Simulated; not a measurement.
# O4H2Fe2, r2SCAN: a self-consistent calculation at fixed positions

Program: an electronic-structure code (development build), plane waves with its own PAW datasets. The cell is a crystal's, with a point defect. It was generated, and needn't be a real material.

## Input

Lengths are in Å, energies in eV and positions fractional. Keys for the starting density, mixing and convergence are left out.

```yaml
crystal:
  lattice:
    - [3.174338, 0.013352, -0.015079]
    - [1.560074, -6.416819, -0.064336]
    - [0.018946, -0.035168, -4.001517]
  atoms:
    - { symbol: O, position: [0.05811, 0.845931, 0.776165] }
    - { symbol: O, position: [0.003179, 0.152014, 0.255687] }
    - { symbol: O, position: [0.363182, 0.412289, 0.716901] }
    - { symbol: O, position: [0.768954, 0.578931, 0.22927] }
    - { symbol: H, position: [0.739973, 0.642942, 0.718697] }
    - { symbol: Fe, position: [0.314411, 0.364701, 0.261748] }
    - { symbol: Fe, position: [0.495419, 0.966644, 0.563367] }
    - { symbol: H, position: [0.531878, 0.048993, 0.062217] }
kpoints:
  mp_grid: { grid: [6, 3, 5], shift: [0.0, 0.5, 0.5] }
magnetization:
  spin_polarized: false
scf:
  occupations: { method: methfessel_paxton, width: 0.0114 }
  lower_state_search: "off"
hamiltonian:
  pseudopotentials: { kind: paw }
  xc: r2scan
total_charge: -2
basis:
  ecutwfc: 500
```

## Result

- Free energy: -11252.6111 eV per cell, -1406.5764 eV per atom (its zero depends on the PAW datasets)
- Energy extrapolated to zero smearing: -11252.6111 eV per cell
- Valence electrons: 60
- k-points at the start of the run: 46
- Spin: not polarised

Electrons near each atom are the smooth valence density's integral over a sphere (radii in Å: O 0.95, H 0.66, Fe 1.40). The spheres may overlap, only waves up to 11 Å⁻¹ are summed, and the values aren't ionic charges.

| Atom | Electrons |
|---|---|
| O 1 | 5.62 |
| O 2 | 5.68 |
| O 3 | 5.62 |
| O 4 | 5.58 |
| H 5 | 0.41 |
| Fe 6 | 16.27 |
| Fe 7 | 15.85 |
| H 8 | 0.55 |

Long-wave Fourier components of the smooth valence density, as its integral over the cell times exp(-iG·r), in electrons:

| h k l | d, Å | Re | Im |
|---|---|---|---|
| 0 1 0 | 6.423 | 1.59 | -7.73 |
| 0 0 1 | 4.001 | -12.0 | -7.54 |
| 0 1 1 | 3.423 | -22.6 | 11.8 |
| 0 1 -1 | 3.369 | 4.63 | -12.3 |
| 0 2 0 | 3.211 | 11.1 | 15.7 |
| 1 0 0 | 3.088 | -10.4 | -10.9 |
| 1 1 0 | 3.075 | -12.8 | 7.14 |
| 1 -1 0 | 2.560 | 7.90 | 1.60 |
| 1 2 0 | 2.539 | 4.20 | -8.57 |
| 0 2 1 | 2.526 | -13.5 | -0.99 |
| 0 2 -1 | 2.483 | -3.16 | -9.40 |
| 1 1 1 | 2.454 | 7.27 | 5.23 |
| 1 0 1 | 2.450 | 8.52 | -1.19 |
| 1 0 -1 | 2.438 | 11.7 | 4.86 |

This state isn't known to be the ground state.
